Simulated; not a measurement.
# F6KRb2BiHg2Cl2, r2SCAN: a self-consistent calculation at fixed positions

Program: an electronic-structure code (development build), plane waves with its own PAW datasets. The cell is a stack of two films. It was generated, and needn't be a real material.

## Input

Lengths are in Å, energies in eV and positions fractional. Keys for the starting density, mixing and convergence are left out.

```yaml
crystal:
  lattice:
    - [6.663777, 0.006171, -0.005071]
    - [0.006185, 6.746997, 0.007523]
    - [-0.006648, 0.009841, 8.765666]
  atoms:
    - { symbol: F, position: [0.101729, 0.311563, 0.447291] }
    - { symbol: F, position: [0.073779, 0.786131, 0.459395] }
    - { symbol: F, position: [0.598618, 0.79196, 0.429621] }
    - { symbol: F, position: [0.646108, 0.304747, 0.437381] }
    - { symbol: F, position: [0.354196, 0.020903, 0.145052] }
    - { symbol: F, position: [0.860783, 0.530329, 0.165848] }
    - { symbol: K, position: [0.346969, 0.047306, 0.457065] }
    - { symbol: Rb, position: [0.83913, 0.03862, 0.141642] }
    - { symbol: Rb, position: [0.350534, 0.543612, 0.148464] }
    - { symbol: Bi, position: [0.85638, 0.53641, 0.440155] }
    - { symbol: Hg, position: [0.675264, 0.656282, 0.716434] }
    - { symbol: Hg, position: [0.271299, 0.175043, 0.863654] }
    - { symbol: Cl, position: [0.358785, 0.697124, 0.852731] }
    - { symbol: Cl, position: [0.565781, 0.176644, 0.747062] }
kpoints:
  mp_grid: { grid: [3, 3, 2], shift: [0.5, 0.0, 0.5] }
magnetization:
  spin_polarized: false
scf:
  occupations: { method: fermi_dirac }
  lower_state_search: "off"
hamiltonian:
  pseudopotentials: { kind: paw }
  xc: r2scan
basis:
  ecutwfc: 500
```

## Result

- Free energy: -55198.5569 eV per cell, -3942.7541 eV per atom (its zero depends on the PAW datasets)
- Energy extrapolated to zero smearing: -55198.4612 eV per cell
- Valence electrons: 138
- k-points at the start of the run: 9
- Spin: not polarised

Electrons near each atom are the smooth valence density's integral over a sphere (radii in Å: F 0.96, K 1.40, Rb 1.40, Bi 1.40, Hg 1.40, Cl 1.28). The spheres may overlap, only waves up to 11 Å⁻¹ are summed, and the values aren't ionic charges.

| Atom | Electrons |
|---|---|
| F 1 | 6.70 |
| F 2 | 6.69 |
| F 3 | 6.68 |
| F 4 | 6.73 |
| F 5 | 6.63 |
| F 6 | 6.65 |
| K 7 | 7.90 |
| Rb 8 | 7.42 |
| Rb 9 | 7.46 |
| Bi 10 | 12.60 |
| Hg 11 | 18.51 |
| Hg 12 | 18.55 |
| Cl 13 | 6.23 |
| Cl 14 | 6.29 |

Long-wave Fourier components of the smooth valence density, as its integral over the cell times exp(-iG·r), in electrons:

| h k l | d, Å | Re | Im |
|---|---|---|---|
| 0 0 1 | 8.766 | -16.8 | 3.38 |
| 0 1 0 | 6.747 | -7.40 | 1.10 |
| 1 0 0 | 6.664 | -15.0 | 1.73 |
| 0 1 1 | 5.352 | 11.4 | -9.32 |
| 0 1 -1 | 5.341 | 12.7 | -11.1 |
| 1 0 -1 | 5.309 | -10.1 | -3.55 |
| 1 0 1 | 5.301 | -4.57 | -39.7 |
| 1 1 0 | 4.745 | -32.9 | -28.1 |
| 1 -1 0 | 4.737 | 12.3 | -25.4 |
| 0 0 2 | 4.383 | 1.77 | 17.5 |
| 1 1 1 | 4.174 | 15.3 | -1.07 |
| 1 1 -1 | 4.172 | -0.82 | 17.2 |
| 1 -1 -1 | 4.172 | 5.70 | -11.2 |
| 1 -1 1 | 4.163 | 12.9 | 34.9 |

This state isn't known to be the ground state.
